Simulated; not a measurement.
# H, a composed functional: a self-consistent calculation at fixed positions

Program: an electronic-structure code (development build), plane waves with its own PAW datasets. The system is an isolated atom, molecule or cluster in a periodic box.

## Input

Lengths are in Å, energies in eV and positions fractional. Keys for the starting density, mixing and convergence are left out.

```yaml
crystal:
  lattice:
    - [8.703314, 0.0, 0.0]
    - [0.0, 9.485288, 0.0]
    - [0.0, 0.0, 9.894286]
  atoms:
    - { symbol: H, position: [0.800638, 0.728187, 0.423225] }
kpoints:
  mp_grid: { grid: [1, 1, 1], shift: [0.0, 0.0, 0.0] }
magnetization:
  spin_polarized: false
scf:
  occupations: { method: fermi_dirac }
  lower_state_search: "off"
hamiltonian:
  pseudopotentials: { kind: paw }
  xc:
    exchange: { pbe: { weight: 1.0, kappa: 0.514, mu: 0.1034 } }
    correlation: pbesol
basis:
  ecutwfc: 420
```

## Result

- Free energy: -12.2212 eV per cell, -12.2212 eV per atom (its zero depends on the PAW datasets)
- Energy extrapolated to zero smearing: -12.1519 eV per cell
- Valence electrons: 1
- k-points at the start of the run: 1
- Spin: not polarised

Electrons near each atom are the smooth valence density's integral over a sphere (radii in Å: H 0.66). The spheres may overlap, only waves up to 11 Å⁻¹ are summed, and the values aren't ionic charges.

| Atom | Electrons |
|---|---|
| H 1 | 0.40 |

Long-wave Fourier components of the smooth valence density, as its integral over the cell times exp(-iG·r), in electrons:

| h k l | d, Å | Re | Im |
|---|---|---|---|
| 0 0 1 | 9.894 | -0.83 | -0.43 |
| 0 1 0 | 9.485 | -0.13 | 0.92 |
| 1 0 0 | 8.703 | 0.29 | 0.87 |
| 0 1 1 | 6.847 | 0.50 | -0.71 |
| 0 1 -1 | 6.847 | -0.29 | -0.82 |
| 1 0 1 | 6.535 | 0.14 | -0.84 |
| 1 0 -1 | 6.535 | -0.61 | -0.60 |
| 1 1 0 | 6.413 | -0.84 | 0.15 |
| 1 -1 0 | 6.413 | 0.77 | -0.37 |
| 1 1 1 | 5.381 | 0.76 | 0.24 |
| 1 1 -1 | 5.381 | 0.63 | -0.49 |
| 1 -1 1 | 5.381 | -0.80 | -0.02 |
| 1 -1 -1 | 5.381 | -0.47 | 0.65 |
| 0 0 2 | 4.947 | 0.44 | 0.63 |

This state isn't known to be the ground state.
